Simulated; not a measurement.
# Mn3N, r2SCAN: a self-consistent calculation at fixed positions

Program: an electronic-structure code (development build), plane waves with its own PAW datasets. The cell is a known structure type with other elements put in, at an estimated volume. It was generated, and needn't be a real material.

## Input

Lengths are in Å, energies in eV and positions fractional. Keys for the starting density, mixing and convergence are left out.

```yaml
crystal:
  lattice:
    - [3.85554, 0.0, 0.0]
    - [0.0, 3.85554, 0.0]
    - [0.0, 0.0, 3.85554]
  atoms:
    - { symbol: Mn, position: [0.5, 0.0, 0.0] }
    - { symbol: Mn, position: [0.0, 0.5, 0.0] }
    - { symbol: Mn, position: [0.0, 0.0, 0.5] }
    - { symbol: "N", position: [0.0, 0.0, 0.0] }
kpoints:
  mp_grid: { grid: [5, 5, 5], shift: [0.0, 0.0, 0.0] }
magnetization:
  spin_polarized: false
scf:
  occupations: { method: fermi_dirac }
  lower_state_search: "off"
hamiltonian:
  pseudopotentials: { kind: paw }
  xc: r2scan
basis:
  ecutwfc: 500
```

## Result

- Free energy: -12092.7204 eV per cell, -3023.1801 eV per atom (its zero depends on the PAW datasets)
- Energy extrapolated to zero smearing: -12092.5807 eV per cell
- Valence electrons: 50
- k-points at the start of the run: 10
- Spin: not polarised

Electrons near each atom are the smooth valence density's integral over a sphere (radii in Å: Mn 1.40, N 1.02). The spheres may overlap, only waves up to 11 Å⁻¹ are summed, and the values aren't ionic charges.

| Atom | Electrons |
|---|---|
| Mn 1 | 14.83 |
| Mn 2 | 14.83 |
| Mn 3 | 14.83 |
| N 4 | 5.25 |

Long-wave Fourier components of the smooth valence density, as its integral over the cell times exp(-iG·r), in electrons:

| h k l | d, Å | Re | Im |
|---|---|---|---|
| 0 0 1 | 3.856 | 15.6 | 0.00 |
| 0 1 0 | 3.856 | 15.6 | 0.00 |
| 1 0 0 | 3.856 | 15.6 | 0.00 |
| 0 1 1 | 2.726 | -6.62 | 0.00 |
| 0 1 -1 | 2.726 | -6.62 | 0.00 |
| 1 0 1 | 2.726 | -6.62 | 0.00 |
| 1 0 -1 | 2.726 | -6.62 | 0.00 |
| 1 1 0 | 2.726 | -6.62 | 0.00 |
| 1 -1 0 | 2.726 | -6.62 | 0.00 |
| 1 1 1 | 2.226 | -22.4 | 0.00 |
| 1 1 -1 | 2.226 | -22.4 | 0.00 |
| 1 -1 1 | 2.226 | -22.4 | 0.00 |
| 1 -1 -1 | 2.226 | -22.4 | 0.00 |
| 0 0 2 | 1.928 | 23.6 | 0.00 |

This state isn't known to be the ground state.
